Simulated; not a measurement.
# K4P4Na2Ga2, PBE: a self-consistent calculation at fixed positions

Program: an electronic-structure code (development build), plane waves with its own PAW datasets. The cell is disordered. It was generated, and needn't be a real material.

## Input

Lengths are in Å, energies in eV and positions fractional. Keys for the starting density, mixing and convergence are left out.

```yaml
crystal:
  lattice:
    - [6.938285, -0.694773, 0.762573]
    - [-0.336948, 6.487939, 0.216027]
    - [0.130708, -0.123402, 7.366645]
  atoms:
    - { symbol: K, position: [0.097697, 0.373897, 0.38038] }
    - { symbol: K, position: [0.65161, 0.89509, 0.657731] }
    - { symbol: K, position: [0.482179, 0.635217, 0.074002] }
    - { symbol: K, position: [0.137097, 0.696204, 0.760847] }
    - { symbol: P, position: [0.725862, 0.556011, 0.407877] }
    - { symbol: P, position: [0.070837, 0.913002, 0.111321] }
    - { symbol: P, position: [0.804525, 0.032029, 0.28642] }
    - { symbol: P, position: [0.885329, 0.556013, 0.104628] }
    - { symbol: Na, position: [0.601525, 0.163518, 0.033479] }
    - { symbol: Na, position: [0.325783, 0.963838, 0.376021] }
    - { symbol: Ga, position: [0.997613, 0.123475, 0.8372] }
    - { symbol: Ga, position: [0.766691, 0.37017, 0.69565] }
kpoints:
  mp_grid: { grid: [3, 3, 3], shift: [0.5, 0.5, 0.5] }
magnetization:
  spin_polarized: false
scf:
  occupations: { method: fermi_dirac }
  lower_state_search: "off"
hamiltonian:
  pseudopotentials: { kind: paw }
  xc: pbe
basis:
  ecutwfc: 420
```

## Result

- Free energy: -19710.4459 eV per cell, -1642.5372 eV per atom (its zero depends on the PAW datasets)
- Energy extrapolated to zero smearing: -19710.3449 eV per cell
- Valence electrons: 100
- k-points at the start of the run: 14
- Spin: not polarised

Electrons near each atom are the smooth valence density's integral over a sphere (radii in Å: K 1.40, P 1.39, Na 1.40, Ga 1.40). The spheres may overlap, only waves up to 11 Å⁻¹ are summed, and the values aren't ionic charges.

| Atom | Electrons |
|---|---|
| K 1 | 7.94 |
| K 2 | 7.96 |
| K 3 | 7.88 |
| K 4 | 7.92 |
| P 5 | 4.34 |
| P 6 | 4.42 |
| P 7 | 4.28 |
| P 8 | 4.35 |
| Na 9 | 8.37 |
| Na 10 | 8.29 |
| Ga 11 | 11.80 |
| Ga 12 | 11.89 |

Long-wave Fourier components of the smooth valence density, as its integral over the cell times exp(-iG·r), in electrons:

| h k l | d, Å | Re | Im |
|---|---|---|---|
| 0 0 1 | 7.304 | 4.00 | 7.75 |
| 1 0 0 | 6.878 | 9.78 | 14.1 |
| 0 1 0 | 6.426 | 5.47 | -5.97 |
| 1 0 1 | 5.373 | -12.6 | 11.7 |
| 1 -1 0 | 5.091 | -14.2 | 3.64 |
| 0 1 1 | 4.911 | 8.26 | -1.64 |
| 0 1 -1 | 4.743 | -1.90 | -0.89 |
| 1 0 -1 | 4.708 | 10.1 | -8.64 |
| 1 1 0 | 4.380 | 10.2 | -14.6 |
| 1 -1 1 | 4.321 | 2.58 | -3.65 |
| 1 -1 -1 | 4.047 | 8.23 | 5.65 |
| 1 1 1 | 3.949 | 16.5 | 21.5 |
| 0 0 2 | 3.652 | -10.1 | 1.98 |
| 1 1 -1 | 3.590 | 13.9 | -3.90 |

This state isn't known to be the ground state.
